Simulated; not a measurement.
# Ag2Cr2Se3, r2SCAN: a self-consistent calculation at fixed positions

Program: an electronic-structure code (development build), plane waves with its own PAW datasets. The cell is a crystal's, with a point defect. It was generated, and needn't be a real material.

## Input

Lengths are in Å, energies in eV and positions fractional. Keys for the starting density, mixing and convergence are left out.

```yaml
crystal:
  lattice:
    - [5.492868, 3.216897, -0.031462]
    - [-1.797834, 3.159527, 0.022934]
    - [1.778683, 1.093016, 6.993262]
  atoms:
    - { symbol: Ag, position: [0.352629, 0.500199, 0.444277] }
    - { symbol: Ag, position: [0.840061, 0.984066, 0.460793] }
    - { symbol: Cr, position: [0.000813, 0.021325, 0.002216] }
    - { symbol: Cr, position: [0.495454, 0.492056, 0.007767] }
    - { symbol: Se, position: [0.226406, 0.510047, 0.798233] }
    - { symbol: Se, position: [0.738969, 0.001168, 0.789484] }
    - { symbol: Se, position: [0.278582, 0.988212, 0.172347] }
kpoints:
  mp_grid: { grid: [3, 5, 3], shift: [0.0, 0.5, 0.0] }
magnetization:
  spin_polarized: false
scf:
  occupations: { method: fermi_dirac }
  lower_state_search: "off"
hamiltonian:
  pseudopotentials: { kind: paw }
  xc: r2scan
total_charge: 2
basis:
  ecutwfc: 500
```

## Result

- Free energy: -38422.8816 eV per cell, -5488.9831 eV per atom (its zero depends on the PAW datasets)
- Energy extrapolated to zero smearing: -38422.6896 eV per cell
- Valence electrons: 112
- k-points at the start of the run: 23
- Spin: not polarised

Electrons near each atom are the smooth valence density's integral over a sphere (radii in Å: Ag 1.40, Cr 1.40, Se 1.40). The spheres may overlap, only waves up to 11 Å⁻¹ are summed, and the values aren't ionic charges.

| Atom | Electrons |
|---|---|
| Ag 1 | 17.83 |
| Ag 2 | 17.87 |
| Cr 3 | 12.93 |
| Cr 4 | 13.08 |
| Se 5 | 14.91 |
| Se 6 | 14.99 |
| Se 7 | 15.09 |

Long-wave Fourier components of the smooth valence density, as its integral over the cell times exp(-iG·r), in electrons:

| h k l | d, Å | Re | Im |
|---|---|---|---|
| 0 0 1 | 7.003 | 7.06 | 4.42 |
| 1 0 0 | 6.108 | -2.55 | -13.7 |
| 1 0 1 | 5.420 | -13.7 | -3.80 |
| 1 0 -1 | 4.071 | 12.4 | -12.5 |
| 0 1 0 | 3.635 | 11.9 | 1.10 |
| 0 0 2 | 3.502 | 16.4 | 17.0 |
| 1 0 2 | 3.490 | -6.41 | 8.47 |
| 0 1 1 | 3.243 | 4.78 | -10.6 |
| 0 1 -1 | 3.209 | 3.89 | 5.57 |
| 2 0 1 | 3.142 | 32.3 | -31.9 |
| 1 1 0 | 3.135 | 29.8 | 32.5 |
| 1 -1 0 | 3.112 | 28.7 | 32.7 |
| 2 0 0 | 3.054 | -21.8 | 23.3 |
| 1 1 1 | 3.043 | -19.4 | -25.4 |

This state isn't known to be the ground state.
